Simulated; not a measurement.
# O4GdClBi2, r2SCAN +U: a self-consistent calculation at fixed positions

Program: an electronic-structure code (development build), plane waves with its own PAW datasets. The cell is a known structure type with other elements put in, at an estimated volume. It was generated, and needn't be a real material.

## Input

Lengths are in Å, energies in eV and positions fractional. Keys for the starting density, mixing and convergence are left out.

```yaml
crystal:
  lattice:
    - [3.885796, 0.0, 0.0]
    - [0.0, 3.885796, 0.0]
    - [0.0, 0.0, 8.927096]
  atoms:
    - { symbol: O, position: [0.5, 0.0, 0.839] }
    - { symbol: O, position: [0.0, 0.5, 0.839] }
    - { symbol: O, position: [0.5, 0.0, 0.161] }
    - { symbol: O, position: [0.0, 0.5, 0.161] }
    - { symbol: Gd, position: [0.0, 0.0, 0.0] }
    - { symbol: Cl, position: [0.0, 0.0, 0.5] }
    - { symbol: Bi, position: [0.5, 0.5, 0.7151] }
    - { symbol: Bi, position: [0.5, 0.5, 0.2849] }
kpoints:
  mp_grid: { grid: [5, 5, 2], shift: [0.0, 0.0, 0.5] }
magnetization:
  spin_polarized: false
scf:
  occupations: { method: fermi_dirac }
hamiltonian:
  pseudopotentials: { kind: paw }
  xc: r2scan
  hubbard:
    projectors: all-electron-ortho-atomic
    sites: [{ species: Gd, l: f, u_eff: 2.51 }]
basis:
  ecutwfc: 500
```

## Result

- Free energy: -37523.8242 eV per cell, -4690.4780 eV per atom (its zero depends on the PAW datasets)
- Energy extrapolated to zero smearing: -37523.7563 eV per cell
- Valence electrons: 79
- k-points at the start of the run: 25 (the crystal's symmetry wasn't imposed)
- Spin: not polarised

Electrons near each atom are the smooth valence density's integral over a sphere (radii in Å: O 0.95, Gd 1.40, Cl 1.28, Bi 1.40). The spheres may overlap, only waves up to 11 Å⁻¹ are summed, and the values aren't ionic charges.

| Atom | Electrons |
|---|---|
| O 1 | 5.72 |
| O 2 | 5.72 |
| O 3 | 5.72 |
| O 4 | 5.72 |
| Gd 5 | 15.74 |
| Cl 6 | 6.21 |
| Bi 7 | 12.69 |
| Bi 8 | 12.69 |

Eigenvalues of the Hubbard occupation matrices (for one spin):

- Gd 5 4f: 0.01 0.01 0.03 0.54 1.00 1.00 1.00

Long-wave Fourier components of the smooth valence density, as its integral over the cell times exp(-iG·r), in electrons:

| h k l | d, Å | Re | Im |
|---|---|---|---|
| 0 0 1 | 8.927 | 16.6 | 0.00 |
| 0 0 2 | 4.463 | -10.0 | 0.00 |
| 0 1 0 | 3.886 | -2.16 | 0.00 |
| 1 0 0 | 3.886 | -2.14 | 0.00 |
| 0 1 1 | 3.563 | 11.7 | 0.00 |
| 0 1 -1 | 3.563 | 11.7 | 0.00 |
| 1 0 1 | 3.563 | 11.7 | 0.00 |
| 1 0 -1 | 3.563 | 11.7 | 0.00 |
| 0 0 3 | 2.976 | -1.55 | 0.00 |
| 0 1 2 | 2.931 | 27.5 | 0.00 |
| 0 1 -2 | 2.931 | 27.5 | 0.00 |
| 1 0 2 | 2.931 | 27.5 | 0.00 |
| 1 0 -2 | 2.931 | 27.4 | 0.00 |
| 1 1 0 | 2.748 | 9.84 | 0.00 |

This state isn't known to be the ground state.
